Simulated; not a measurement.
# Ca2Ni2Ge2H2, PBE with spin-orbit coupling: a self-consistent calculation at fixed positions

Program: an electronic-structure code (development build), plane waves with its own PAW datasets. The cell matches entry 4118244 of the Crystallography Open Database, at 1.020 times its volume per atom.

## Input

Lengths are in Å, energies in eV and positions fractional. Keys for the starting density, mixing and convergence are left out.

```yaml
crystal:
  lattice:
    - [4.030984, 0.0, 0.0]
    - [0.0, 4.030984, 0.0]
    - [0.0, 0.0, 7.81775]
  atoms:
    - { symbol: Ca, position: [0.25, 0.25, 0.1507] }
    - { symbol: Ca, position: [0.75, 0.75, 0.8493] }
    - { symbol: Ni, position: [0.75, 0.25, 0.5] }
    - { symbol: Ni, position: [0.25, 0.75, 0.5] }
    - { symbol: Ge, position: [0.25, 0.25, 0.6605] }
    - { symbol: Ge, position: [0.75, 0.75, 0.3395] }
    - { symbol: H, position: [0.75, 0.25, 0.0] }
    - { symbol: H, position: [0.25, 0.75, 0.0] }
kpoints:
  mp_grid: { grid: [5, 5, 3], shift: [0.5, 0.5, 0.0] }
magnetization:
  noncollinear: true
  spin_orbit: true
scf:
  occupations: { method: fermi_dirac, width: 0.1218 }
hamiltonian:
  pseudopotentials: { kind: paw_fr }
  xc: pbe
basis:
  ecutwfc: 420
```

## Result

- Free energy: -23940.0085 eV per cell, -2992.5011 eV per atom (its zero depends on the PAW datasets)
- Energy extrapolated to zero smearing: -23939.9335 eV per cell
- Valence electrons: 86
- k-points at the start of the run: 12
- Spin: spinor wavefunctions, with every site's spin moment under 0.01 μB

Electrons near each atom are the smooth valence density's integral over a sphere (radii in Å: Ca 1.40, Ni 1.38, Ge 1.40, H 0.66). The spheres may overlap, only waves up to 11 Å⁻¹ are summed, and the values aren't ionic charges.

| Atom | Electrons |
|---|---|
| Ca 1 | 8.43 |
| Ca 2 | 8.43 |
| Ni 3 | 17.72 |
| Ni 4 | 17.72 |
| Ge 5 | 13.11 |
| Ge 6 | 13.11 |
| H 7 | 0.65 |
| H 8 | 0.65 |

Long-wave Fourier components of the smooth valence density, as its integral over the cell times exp(-iG·r), in electrons:

| h k l | d, Å | Re | Im |
|---|---|---|---|
| 0 0 1 | 7.818 | -36.0 | 0.00 |
| 0 0 2 | 3.909 | 18.2 | 0.00 |
| 0 1 1 | 3.583 | 7.54 | 0.00 |
| 0 1 -1 | 3.583 | -7.54 | 0.00 |
| 1 0 1 | 3.583 | 7.54 | 0.00 |
| 1 0 -1 | 3.583 | -7.54 | 0.00 |
| 1 1 0 | 2.850 | -1.43 | 0.00 |
| 1 -1 0 | 2.850 | 1.43 | 0.00 |
| 0 1 2 | 2.806 | -26.8 | 0.00 |
| 0 1 -2 | 2.806 | 26.8 | 0.00 |
| 1 0 2 | 2.806 | -26.8 | 0.00 |
| 1 0 -2 | 2.806 | 26.8 | 0.00 |
| 1 1 1 | 2.678 | -20.5 | 0.00 |
| 1 1 -1 | 2.678 | -20.5 | 0.00 |

This state isn't known to be the ground state.
